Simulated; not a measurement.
# Bi2PrBrS4, PBE: a self-consistent calculation at fixed positions

Program: an electronic-structure code (development build), plane waves with its own PAW datasets. The cell is a known structure type with other elements put in, then strained and with its atoms displaced. It was generated, and needn't be a real material.

## Input

Lengths are in Å, energies in eV and positions fractional. Keys for the starting density, mixing and convergence are left out.

```yaml
crystal:
  lattice:
    - [4.272839, 0.023528, 0.013828]
    - [0.023528, 4.267549, 0.018791]
    - [0.032418, 0.044052, 10.595386]
  atoms:
    - { symbol: Bi, position: [0.537275, 0.512443, 0.698366] }
    - { symbol: Bi, position: [0.481448, 0.513957, 0.27816] }
    - { symbol: Pr, position: [0.990678, 0.95258, 0.01995] }
    - { symbol: Br, position: [0.065805, 0.950092, 0.509177] }
    - { symbol: S, position: [0.524378, 0.0293, 0.842362] }
    - { symbol: S, position: [0.999734, 0.457352, 0.855672] }
    - { symbol: S, position: [0.493892, 0.976936, 0.168709] }
    - { symbol: S, position: [0.996481, 0.484503, 0.153174] }
kpoints:
  mp_grid: { grid: [4, 4, 2], shift: [0.5, 0.5, 0.0] }
magnetization:
  spin_polarized: false
scf:
  occupations: { method: fermi_dirac }
  lower_state_search: "off"
hamiltonian:
  pseudopotentials: { kind: paw }
  xc: pbe
basis:
  ecutwfc: 420
```

## Result

- Free energy: -38122.0936 eV per cell, -4765.2617 eV per atom (its zero depends on the PAW datasets)
- Energy extrapolated to zero smearing: -38121.8880 eV per cell
- Valence electrons: 74
- k-points at the start of the run: 16
- Spin: not polarised

Electrons near each atom are the smooth valence density's integral over a sphere (radii in Å: Bi 1.40, Pr 1.40, Br 1.40, S 1.32). The spheres may overlap, only waves up to 11 Å⁻¹ are summed, and the values aren't ionic charges.

| Atom | Electrons |
|---|---|
| Bi 1 | 12.69 |
| Bi 2 | 13.02 |
| Pr 3 | 10.72 |
| Br 4 | 6.00 |
| S 5 | 5.43 |
| S 6 | 5.43 |
| S 7 | 5.76 |
| S 8 | 5.72 |

Long-wave Fourier components of the smooth valence density, as its integral over the cell times exp(-iG·r), in electrons:

| h k l | d, Å | Re | Im |
|---|---|---|---|
| 0 0 1 | 10.595 | 10.9 | -2.00 |
| 0 0 2 | 5.298 | -12.8 | -5.51 |
| 1 0 0 | 4.273 | -7.98 | 0.40 |
| 0 1 0 | 4.267 | -8.45 | 4.00 |
| 1 0 1 | 3.971 | 5.57 | 1.86 |
| 0 1 1 | 3.970 | 9.58 | -0.62 |
| 1 0 -1 | 3.954 | 12.9 | 2.04 |
| 0 1 -1 | 3.947 | 5.83 | -0.12 |
| 0 0 3 | 3.532 | 1.69 | 2.05 |
| 0 1 2 | 3.337 | 25.4 | 2.40 |
| 1 0 2 | 3.336 | 26.3 | -1.74 |
| 1 0 -2 | 3.316 | 24.1 | -1.85 |
| 0 1 -2 | 3.309 | 20.8 | 1.46 |
| 1 1 0 | 3.036 | 13.2 | -1.14 |

This state isn't known to be the ground state.
